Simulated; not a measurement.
# Te2Rb, r2SCAN: a self-consistent calculation at fixed positions

Program: an electronic-structure code (development build), plane waves with its own PAW datasets. The cell is a crystal's, with a point defect. It was generated, and needn't be a real material.

## Input

Lengths are in Å, energies in eV and positions fractional. Keys for the starting density, mixing and convergence are left out.

```yaml
crystal:
  lattice:
    - [4.759706, 0.001013, -0.006547]
    - [-2.378976, 4.118612, 0.01482]
    - [-2.3916, 1.397048, 8.613764]
  atoms:
    - { symbol: Te, position: [0.277775, 0.7283, 0.792074] }
    - { symbol: Te, position: [0.757635, 0.280505, 0.18673] }
    - { symbol: Rb, position: [0.492186, 0.519779, 0.507273] }
kpoints:
  mp_grid: { grid: [5, 5, 2], shift: [0.5, 0.0, 0.5] }
magnetization:
  spin_polarized: false
scf:
  occupations: { method: fermi_dirac, width: 0.0131 }
  lower_state_search: "off"
hamiltonian:
  pseudopotentials: { kind: paw }
  xc: r2scan
basis:
  ecutwfc: 500
```

## Result

- Free energy: -17266.2895 eV per cell, -5755.4298 eV per atom (its zero depends on the PAW datasets)
- Energy extrapolated to zero smearing: -17266.2857 eV per cell
- Valence electrons: 41
- k-points at the start of the run: 25
- Spin: not polarised

Electrons near each atom are the smooth valence density's integral over a sphere (radii in Å: Te 1.40, Rb 1.40). The spheres may overlap, only waves up to 11 Å⁻¹ are summed, and the values aren't ionic charges.

| Atom | Electrons |
|---|---|
| Te 1 | 13.87 |
| Te 2 | 13.84 |
| Rb 3 | 7.46 |

Long-wave Fourier components of the smooth valence density, as its integral over the cell times exp(-iG·r), in electrons:

| h k l | d, Å | Re | Im |
|---|---|---|---|
| 0 0 1 | 8.607 | 1.81 | 1.02 |
| 0 0 2 | 4.303 | -12.9 | -3.04 |
| 1 -1 -1 | 4.072 | -7.86 | -0.86 |
| 1 0 0 | 4.071 | -7.07 | -0.14 |
| 0 1 0 | 4.064 | -9.35 | 0.83 |
| 0 1 1 | 3.931 | -17.0 | -1.80 |
| 1 0 -1 | 3.926 | -16.2 | 4.41 |
| 1 -1 0 | 3.920 | -16.6 | 2.80 |
| 1 -1 -2 | 3.481 | 23.4 | -2.82 |
| 1 0 1 | 3.475 | 24.3 | -0.85 |
| 0 1 -1 | 3.463 | 23.2 | -2.12 |
| 0 1 2 | 3.229 | -13.7 | -0.03 |
| 1 0 -2 | 3.221 | -15.2 | 2.05 |
| 1 -1 1 | 3.213 | -14.8 | -0.41 |

This state isn't known to be the ground state.
